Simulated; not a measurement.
# Bi8Ta2In2, PBE with spin-orbit coupling: a self-consistent calculation at fixed positions

Program: an electronic-structure code (development build), plane waves with its own PAW datasets. The cell is a known structure type with other elements put in, at an estimated volume. It was generated, and needn't be a real material.

## Input

Lengths are in Å, energies in eV and positions fractional. Keys for the starting density, mixing and convergence are left out.

```yaml
crystal:
  lattice:
    - [6.453649, 0.0, 0.0]
    - [0.0, 7.716094, 0.0]
    - [-0.171367, 0.0, 6.88828]
  atoms:
    - { symbol: Bi, position: [0.23977, 0.11908, 0.59863] }
    - { symbol: Bi, position: [0.76023, 0.11908, 0.90137] }
    - { symbol: Bi, position: [0.76023, 0.88092, 0.40137] }
    - { symbol: Bi, position: [0.23977, 0.88092, 0.09863] }
    - { symbol: Bi, position: [0.28482, 0.39701, 0.06319] }
    - { symbol: Bi, position: [0.71518, 0.39701, 0.43681] }
    - { symbol: Bi, position: [0.71518, 0.60299, 0.93681] }
    - { symbol: Bi, position: [0.28482, 0.60299, 0.56319] }
    - { symbol: Ta, position: [0.5, 0.67397, 0.25] }
    - { symbol: Ta, position: [0.5, 0.32603, 0.75] }
    - { symbol: In, position: [0.0, 0.17845, 0.25] }
    - { symbol: In, position: [0.0, 0.82155, 0.75] }
kpoints:
  mp_grid: { grid: [3, 3, 3], shift: [0.0, 0.5, 0.0] }
magnetization:
  noncollinear: true
  spin_orbit: true
scf:
  occupations: { method: methfessel_paxton, width: 0.0307 }
hamiltonian:
  pseudopotentials: { kind: paw_fr }
  xc: pbe
basis:
  ecutwfc: 420
```

## Result

- Free energy: -130608.1972 eV per cell, -10884.0164 eV per atom (its zero depends on the PAW datasets)
- Energy extrapolated to zero smearing: -130608.1970 eV per cell
- Valence electrons: 172
- k-points at the start of the run: 10
- Spin: spinor wavefunctions, with every site's spin moment under 0.01 μB

Electrons near each atom are the smooth valence density's integral over a sphere (radii in Å: Bi 1.40, Ta 1.40, In 1.40). The spheres may overlap, only waves up to 11 Å⁻¹ are summed, and the values aren't ionic charges.

| Atom | Electrons |
|---|---|
| Bi 1 | 13.08 |
| Bi 2 | 13.08 |
| Bi 3 | 13.08 |
| Bi 4 | 13.08 |
| Bi 5 | 13.06 |
| Bi 6 | 13.06 |
| Bi 7 | 13.06 |
| Bi 8 | 13.06 |
| Ta 9 | 11.61 |
| Ta 10 | 11.61 |
| In 11 | 11.63 |
| In 12 | 11.63 |

Long-wave Fourier components of the smooth valence density, as its integral over the cell times exp(-iG·r), in electrons:

| h k l | d, Å | Re | Im |
|---|---|---|---|
| 0 1 0 | 7.716 | -3.91 | 0.00 |
| 1 0 0 | 6.452 | -7.36 | 0.00 |
| 0 1 1 | 5.139 | 6.76 | 0.00 |
| 0 1 -1 | 5.139 | -6.76 | 0.00 |
| 1 1 0 | 4.949 | 28.2 | 0.00 |
| 1 -1 0 | 4.949 | 28.2 | 0.00 |
| 1 1 -1 | 4.056 | 29.8 | 0.00 |
| 1 -1 -1 | 4.056 | -29.8 | 0.00 |
| 1 1 1 | 3.984 | -28.6 | 0.00 |
| 1 -1 1 | 3.984 | 28.6 | 0.00 |
| 0 2 0 | 3.858 | -7.30 | 0.00 |
| 0 0 2 | 3.444 | 5.06 | 0.00 |
| 0 2 1 | 3.366 | 8.56 | 0.00 |
| 0 2 -1 | 3.366 | -8.56 | 0.00 |

This state isn't known to be the ground state.
